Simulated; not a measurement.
# O8Tl2Ag4Ge2, PBE: a self-consistent calculation at fixed positions

Program: an electronic-structure code (development build), plane waves with its own PAW datasets. The cell is disordered. It was generated, and needn't be a real material.

## Input

Lengths are in Å, energies in eV and positions fractional. Keys for the starting density, mixing and convergence are left out.

```yaml
crystal:
  lattice:
    - [6.130534, 0.157588, -0.957067]
    - [-0.515266, 6.222378, -0.441724]
    - [-0.334888, -0.669738, 7.669691]
  atoms:
    - { symbol: O, position: [0.530597, 0.419676, 0.393554] }
    - { symbol: O, position: [0.681935, 0.494421, 0.676039] }
    - { symbol: Tl, position: [0.637673, 0.896837, 0.075854] }
    - { symbol: Tl, position: [0.844635, 0.718186, 0.42933] }
    - { symbol: O, position: [0.563908, 0.021114, 0.428276] }
    - { symbol: O, position: [0.303273, 0.425019, 0.544257] }
    - { symbol: O, position: [0.295563, 0.46509, 0.805243] }
    - { symbol: O, position: [0.113106, 0.338769, 0.961673] }
    - { symbol: Ag, position: [0.926189, 0.217195, 0.407289] }
    - { symbol: Ag, position: [0.401791, 0.073025, 0.714093] }
    - { symbol: Ge, position: [0.264665, 0.125818, 0.187589] }
    - { symbol: Ge, position: [0.297111, 0.716083, 0.357587] }
    - { symbol: O, position: [0.281858, 0.647228, 0.0398] }
    - { symbol: O, position: [0.991353, 0.585916, 0.109561] }
    - { symbol: Ag, position: [0.006516, 0.86174, 0.847704] }
    - { symbol: Ag, position: [0.603303, 0.394698, 0.072728] }
kpoints:
  mp_grid: { grid: [3, 3, 3], shift: [0.0, 0.0, 0.5] }
magnetization:
  spin_polarized: false
scf:
  occupations: { method: fermi_dirac }
  lower_state_search: "off"
hamiltonian:
  pseudopotentials: { kind: paw }
  xc: pbe
basis:
  ecutwfc: 420
```

## Result

- Free energy: -66350.2437 eV per cell, -4146.8902 eV per atom (its zero depends on the PAW datasets)
- Energy extrapolated to zero smearing: -66350.0476 eV per cell
- Valence electrons: 178
- k-points at the start of the run: 14
- Spin: not polarised

Electrons near each atom are the smooth valence density's integral over a sphere (radii in Å: O 0.95, Tl 1.40, Ag 1.40, Ge 1.40). The spheres may overlap, only waves up to 11 Å⁻¹ are summed, and the values aren't ionic charges.

| Atom | Electrons |
|---|---|
| O 1 | 5.31 |
| O 2 | 5.20 |
| Tl 3 | 11.18 |
| Tl 4 | 11.18 |
| O 5 | 5.39 |
| O 6 | 5.25 |
| O 7 | 5.20 |
| O 8 | 5.22 |
| Ag 9 | 17.77 |
| Ag 10 | 17.73 |
| Ge 11 | 12.38 |
| Ge 12 | 12.40 |
| O 13 | 5.32 |
| O 14 | 5.29 |
| Ag 15 | 17.74 |
| Ag 16 | 17.80 |

Long-wave Fourier components of the smooth valence density, as its integral over the cell times exp(-iG·r), in electrons:

| h k l | d, Å | Re | Im |
|---|---|---|---|
| 0 0 1 | 7.449 | 3.67 | -15.6 |
| 0 1 0 | 6.167 | 2.38 | -5.97 |
| 1 0 0 | 6.065 | -8.59 | -10.6 |
| 1 0 -1 | 5.271 | -11.2 | -5.57 |
| 0 1 -1 | 5.191 | 0.87 | -4.76 |
| 1 -1 0 | 4.503 | 5.75 | -19.1 |
| 0 1 1 | 4.405 | -7.24 | 15.4 |
| 1 0 1 | 4.286 | 5.85 | -2.05 |
| 1 1 0 | 4.165 | 2.70 | 7.24 |
| 1 1 -1 | 4.108 | 16.0 | 20.5 |
| 1 -1 -1 | 3.913 | -8.86 | -21.7 |
| 1 -1 1 | 3.797 | 24.9 | -6.01 |
| 0 0 2 | 3.724 | 8.09 | 12.0 |
| 1 0 -2 | 3.517 | 3.79 | -11.0 |

This state isn't known to be the ground state.
